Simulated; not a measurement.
# NaO2Fe, HSE06: a self-consistent calculation at fixed positions

Program: an electronic-structure code (development build), plane waves with its own PAW datasets. The cell is a known structure type with other elements put in, at an estimated volume. It was generated, and needn't be a real material.

## Input

Lengths are in Å, energies in eV and positions fractional. Keys for the starting density, mixing and convergence are left out.

```yaml
crystal:
  lattice:
    - [3.104124, 0.0, 0.0]
    - [-1.552062, 2.688253, 0.0]
    - [0.0, -1.792166, 5.187569]
  atoms:
    - { symbol: Na, position: [0.0, 0.0, 0.0] }
    - { symbol: O, position: [0.234, 0.468, 0.702] }
    - { symbol: O, position: [0.766, 0.532, 0.298] }
    - { symbol: Fe, position: [0.5, 0.0, 0.5], spin: 4.0 }
kpoints:
  mp_grid: { grid: [7, 7, 4], shift: [0, 0, 0] }
magnetization:
  spin_polarized: true
scf:
  occupations: { method: fermi_dirac }
hamiltonian:
  pseudopotentials: { kind: paw }
  xc: hse06
basis:
  ecutwfc: 420
```

## Result

- Free energy: -7101.8575 eV per cell, -1775.4644 eV per atom (its zero depends on the PAW datasets)
- Energy extrapolated to zero smearing: -7101.8575 eV per cell
- Valence electrons: 37
- k-points at the start of the run: 60
- Spin: collinear
- Total spin moment of the cell: about 5.0 μB

Electrons near each atom are the smooth valence density's integral over a sphere (radii in Å: Na 1.40, O 0.95, Fe 1.40). The spheres may overlap, only waves up to 11 Å⁻¹ are summed, and the values aren't ionic charges. The spin moments are the program's own, from other spheres that don't overlap.

| Atom | Electrons | Spin moment, μB |
|---|---|---|
| Na 1 | 8.55 | 0.00 |
| O 2 | 5.73 | 0.32 |
| O 3 | 5.73 | 0.32 |
| Fe 4 | 15.49 | 4.08 |

Long-wave Fourier components of the smooth valence density, as its integral over the cell times exp(-iG·r), in electrons:

| h k l | d, Å | Re | Im |
|---|---|---|---|
| 0 0 1 | 5.188 | -9.18 | 0.00 |
| 0 1 -1 | 2.649 | -3.16 | 0.00 |
| 1 0 0 | 2.649 | -3.16 | 0.00 |
| 1 -1 0 | 2.649 | -3.16 | 0.00 |
| 0 0 2 | 2.594 | 9.74 | 0.00 |
| 0 1 0 | 2.541 | 8.39 | 0.00 |
| 1 0 -1 | 2.541 | 8.39 | 0.00 |
| 1 -1 1 | 2.541 | 8.39 | 0.00 |
| 0 1 -2 | 2.212 | 21.2 | 0.00 |
| 1 0 1 | 2.212 | 21.2 | 0.00 |
| 1 -1 -1 | 2.212 | 21.2 | 0.00 |
| 0 1 1 | 2.034 | -0.10 | 0.00 |
| 1 0 -2 | 2.034 | -0.10 | 0.00 |
| 1 -1 2 | 2.034 | -0.10 | 0.00 |

This state isn't known to be the ground state. A hybrid can settle in a wrong state on a partly filled d or f shell, so these values are doubtful.
